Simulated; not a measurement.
# F2Cs2V2, r2SCAN: a self-consistent calculation at fixed positions

Program: an electronic-structure code (development build), plane waves with its own PAW datasets. The cell is a known structure type with other elements put in, at an estimated volume. It was generated, and needn't be a real material.

## Input

Lengths are in Å, energies in eV and positions fractional. Keys for the starting density, mixing and convergence are left out.

```yaml
crystal:
  lattice:
    - [-5.13590198, 0.0, 0.0]
    - [0.0, 0.0, 5.95687927]
    - [0.0, 5.16922562, 2.97843963]
  atoms:
    - { symbol: F, position: [0.75, 0.1337, 0.7342] }
    - { symbol: F, position: [0.25, 0.8679, 0.2658] }
    - { symbol: Cs, position: [0.75, 0.6725, 0.655] }
    - { symbol: Cs, position: [0.25, 0.3275, 0.345] }
    - { symbol: V, position: [0.0, 0.0062, 0.0] }
    - { symbol: V, position: [0.5, 0.0062, 0.0] }
kpoints:
  mp_grid: { grid: [4, 4, 4], shift: [0.5, 0.0, 0.5] }
magnetization:
  spin_polarized: false
scf:
  occupations: { method: fermi_dirac }
  lower_state_search: "off"
hamiltonian:
  pseudopotentials: { kind: paw }
  xc: r2scan
basis:
  ecutwfc: 500
```

## Result

- Free energy: -18823.5303 eV per cell, -3137.2550 eV per atom (its zero depends on the PAW datasets)
- Energy extrapolated to zero smearing: -18823.3989 eV per cell
- Valence electrons: 58
- k-points at the start of the run: 12
- Spin: not polarised

Electrons near each atom are the smooth valence density's integral over a sphere (radii in Å: F 0.96, Cs 1.40, V 1.40). The spheres may overlap, only waves up to 11 Å⁻¹ are summed, and the values aren't ionic charges.

| Atom | Electrons |
|---|---|
| F 1 | 6.82 |
| F 2 | 6.82 |
| Cs 3 | 6.71 |
| Cs 4 | 6.71 |
| V 5 | 12.57 |
| V 6 | 12.57 |

Long-wave Fourier components of the smooth valence density, as its integral over the cell times exp(-iG·r), in electrons:

| h k l | d, Å | Re | Im |
|---|---|---|---|
| 0 0 1 | 5.169 | 14.2 | 0.00 |
| 0 1 0 | 5.161 | 24.9 | -0.90 |
| 0 1 1 | 5.161 | 24.9 | -0.90 |
| 1 0 1 | 3.643 | -18.1 | 0.00 |
| 1 0 -1 | 3.643 | 18.1 | 0.00 |
| 1 1 0 | 3.641 | 1.29 | -0.03 |
| 1 1 1 | 3.641 | -1.29 | 0.03 |
| 1 -1 0 | 3.641 | -1.29 | -0.03 |
| 1 -1 -1 | 3.641 | 1.29 | 0.03 |
| 0 1 2 | 2.983 | 13.7 | -0.61 |
| 0 1 -1 | 2.983 | 13.7 | -0.61 |
| 0 2 1 | 2.978 | 33.0 | -1.38 |
| 0 0 2 | 2.585 | 3.83 | 0.00 |
| 0 2 0 | 2.581 | 11.4 | -1.14 |

This state isn't known to be the ground state.
